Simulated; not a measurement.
# Br, a composed functional: a self-consistent calculation at fixed positions

Program: an electronic-structure code (development build), plane waves with its own PAW datasets. The system is an isolated atom, molecule or cluster in a periodic box.

## Input

Lengths are in Å, energies in eV and positions fractional. Keys for the starting density, mixing and convergence are left out.

```yaml
crystal:
  lattice:
    - [9.688355, 0.0, 0.0]
    - [0.0, 8.524984, 0.0]
    - [0.0, 0.0, 11.387895]
  atoms:
    - { symbol: Br, position: [0.014017, 0.721813, 0.716564] }
kpoints:
  mp_grid: { grid: [1, 1, 1], shift: [0.0, 0.0, 0.0] }
magnetization:
  spin_polarized: false
scf:
  occupations: { method: gaussian, width: 0.022 }
  lower_state_search: "off"
hamiltonian:
  pseudopotentials: { kind: paw }
  xc:
    exchange: { pbe: { weight: 1.0, kappa: 1.239, mu: 0.2789 } }
    correlation: { pbe: { weight: 1.0, beta: 0.0582 } }
basis:
  ecutwfc: 420
```

## Result

- Free energy: -2822.1125 eV per cell, -2822.1125 eV per atom (its zero depends on the PAW datasets)
- Energy extrapolated to zero smearing: -2822.1008 eV per cell
- Valence electrons: 7
- k-points at the start of the run: 1
- Spin: not polarised

Electrons near each atom are the smooth valence density's integral over a sphere (radii in Å: Br 1.40). The spheres may overlap, only waves up to 11 Å⁻¹ are summed, and the values aren't ionic charges.

| Atom | Electrons |
|---|---|
| Br 1 | 5.71 |

Long-wave Fourier components of the smooth valence density, as its integral over the cell times exp(-iG·r), in electrons:

| h k l | d, Å | Re | Im |
|---|---|---|---|
| 0 0 1 | 11.388 | -1.37 | 6.41 |
| 1 0 0 | 9.688 | 6.37 | -0.56 |
| 0 1 0 | 8.525 | -1.10 | 6.13 |
| 1 0 1 | 7.379 | -0.73 | 5.94 |
| 1 0 -1 | 7.379 | -1.76 | -5.72 |
| 0 1 1 | 6.825 | -5.40 | -2.20 |
| 0 1 -1 | 6.825 | 5.83 | -0.19 |
| 1 1 0 | 6.400 | -0.51 | 5.67 |
| 1 -1 0 | 6.400 | -1.49 | -5.49 |
| 0 0 2 | 5.694 | -4.92 | -2.20 |
| 1 1 1 | 5.579 | -5.09 | -1.57 |
| 1 1 -1 | 5.579 | 5.30 | -0.64 |
| 1 -1 1 | 5.579 | 5.32 | -0.29 |
| 1 -1 -1 | 5.579 | -4.74 | 2.44 |

This state isn't known to be the ground state.
